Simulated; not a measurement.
# WSr2O6Co, PBE: a self-consistent calculation at fixed positions

Program: an electronic-structure code (development build), plane waves with its own PAW datasets. The cell is disordered. It was generated, and needn't be a real material.

## Input

Lengths are in Å, energies in eV and positions fractional. Keys for the starting density, mixing and convergence are left out.

```yaml
crystal:
  lattice:
    - [5.311957, 0.019556, 0.271311]
    - [0.015778, 4.983387, 0.656087]
    - [0.002939, 0.408913, 5.34093]
  atoms:
    - { symbol: W, position: [0.206647, 0.441859, 0.960927] }
    - { symbol: Sr, position: [0.06542, 0.017743, 0.627064] }
    - { symbol: Sr, position: [0.69422, 0.96194, 0.153317] }
    - { symbol: O, position: [0.157809, 0.868425, 0.207523] }
    - { symbol: O, position: [0.737038, 0.65736, 0.830682] }
    - { symbol: O, position: [0.404537, 0.27415, 0.337222] }
    - { symbol: O, position: [0.359862, 0.61033, 0.31525] }
    - { symbol: O, position: [0.970956, 0.552126, 0.301577] }
    - { symbol: O, position: [0.942287, 0.534314, 0.623359] }
    - { symbol: Co, position: [0.595797, 0.337023, 0.651237] }
kpoints:
  mp_grid: { grid: [4, 4, 4], shift: [0.5, 0.5, 0.5] }
magnetization:
  spin_polarized: false
scf:
  occupations: { method: fermi_dirac, width: 0.0189 }
  lower_state_search: "off"
hamiltonian:
  pseudopotentials: { kind: paw }
  xc: pbe
basis:
  ecutwfc: 420
```

## Result

- Free energy: -25988.5997 eV per cell, -2598.8600 eV per atom (its zero depends on the PAW datasets)
- Energy extrapolated to zero smearing: -25988.5931 eV per cell
- Valence electrons: 87
- k-points at the start of the run: 32
- Spin: not polarised

Electrons near each atom are the smooth valence density's integral over a sphere (radii in Å: W 1.40, Sr 1.40, O 0.95, Co 1.39). The spheres may overlap, only waves up to 11 Å⁻¹ are summed, and the values aren't ionic charges.

| Atom | Electrons |
|---|---|
| W 1 | 11.95 |
| Sr 2 | 8.17 |
| Sr 3 | 8.13 |
| O 4 | 5.49 |
| O 5 | 5.49 |
| O 6 | 5.58 |
| O 7 | 5.49 |
| O 8 | 5.50 |
| O 9 | 5.54 |
| Co 10 | 16.47 |

Long-wave Fourier components of the smooth valence density, as its integral over the cell times exp(-iG·r), in electrons:

| h k l | d, Å | Re | Im |
|---|---|---|---|
| 1 0 0 | 5.312 | -0.45 | -1.48 |
| 0 0 1 | 5.235 | -5.51 | 2.81 |
| 0 1 0 | 4.919 | -18.1 | -6.35 |
| 0 1 1 | 4.021 | 13.2 | -0.93 |
| 1 0 1 | 3.825 | -9.39 | -6.65 |
| 1 0 -1 | 3.639 | 15.6 | -3.75 |
| 1 1 0 | 3.614 | 2.97 | 15.8 |
| 1 -1 0 | 3.604 | 3.15 | -11.9 |
| 1 1 1 | 3.271 | -6.54 | 8.68 |
| 0 1 -1 | 3.266 | -8.56 | 15.8 |
| 1 -1 -1 | 3.145 | -10.5 | 12.2 |
| 1 -1 1 | 2.819 | 12.7 | 22.7 |
| 1 1 -1 | 2.746 | -16.1 | -2.53 |
| 2 0 0 | 2.656 | 0.42 | -12.4 |

This state isn't known to be the ground state.
